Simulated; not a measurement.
# Sb2Te2Sc2, r2SCAN: a self-consistent calculation at fixed positions

Program: an electronic-structure code (development build), plane waves with its own PAW datasets. The cell is a known structure type with other elements put in, at an estimated volume. It was generated, and needn't be a real material.

## Input

Lengths are in Å, energies in eV and positions fractional. Keys for the starting density, mixing and convergence are left out.

```yaml
crystal:
  lattice:
    - [0.0, 4.2533, 0.0]
    - [4.2533, 0.0, 0.0]
    - [2.12665, 2.12665, -8.831304]
  atoms:
    - { symbol: Sb, position: [0.5, 0.0, 0.0] }
    - { symbol: Sb, position: [0.0, 0.5, 0.0] }
    - { symbol: Te, position: [0.3095, 0.3095, 0.381] }
    - { symbol: Te, position: [0.6905, 0.6905, 0.619] }
    - { symbol: Sc, position: [0.1145, 0.1145, 0.771] }
    - { symbol: Sc, position: [0.8855, 0.8855, 0.229] }
kpoints:
  mp_grid: { grid: [4, 4, 2], shift: [0.0, 0.0, 0.5] }
magnetization:
  spin_polarized: false
scf:
  occupations: { method: fermi_dirac }
  lower_state_search: "off"
hamiltonian:
  pseudopotentials: { kind: paw }
  xc: r2scan
basis:
  ecutwfc: 500
```

## Result

- Free energy: -31273.4468 eV per cell, -5212.2411 eV per atom (its zero depends on the PAW datasets)
- Energy extrapolated to zero smearing: -31273.3854 eV per cell
- Valence electrons: 84
- k-points at the start of the run: 10
- Spin: not polarised

Electrons near each atom are the smooth valence density's integral over a sphere (radii in Å: Sb 1.40, Te 1.40, Sc 1.40). The spheres may overlap, only waves up to 11 Å⁻¹ are summed, and the values aren't ionic charges.

| Atom | Electrons |
|---|---|
| Sb 1 | 13.28 |
| Sb 2 | 13.28 |
| Te 3 | 14.05 |
| Te 4 | 14.05 |
| Sc 5 | 9.38 |
| Sc 6 | 9.38 |

Long-wave Fourier components of the smooth valence density, as its integral over the cell times exp(-iG·r), in electrons:

| h k l | d, Å | Re | Im |
|---|---|---|---|
| 0 0 1 | 8.831 | 8.59 | 0.00 |
| 0 0 2 | 4.416 | 8.95 | 0.00 |
| 0 1 0 | 4.135 | 3.12 | 0.00 |
| 0 1 1 | 4.135 | 3.12 | 0.00 |
| 1 0 0 | 4.135 | 3.12 | 0.00 |
| 1 0 1 | 4.135 | 3.12 | 0.00 |
| 0 1 2 | 3.448 | 11.4 | 0.00 |
| 0 1 -1 | 3.448 | 11.4 | 0.00 |
| 1 0 2 | 3.448 | 11.4 | 0.00 |
| 1 0 -1 | 3.448 | 11.4 | 0.00 |
| 1 1 1 | 3.007 | 13.4 | 0.00 |
| 1 -1 0 | 3.007 | 13.4 | 0.00 |
| 0 0 3 | 2.944 | 23.9 | 0.00 |
| 1 1 0 | 2.847 | -28.6 | 0.00 |

This state isn't known to be the ground state.
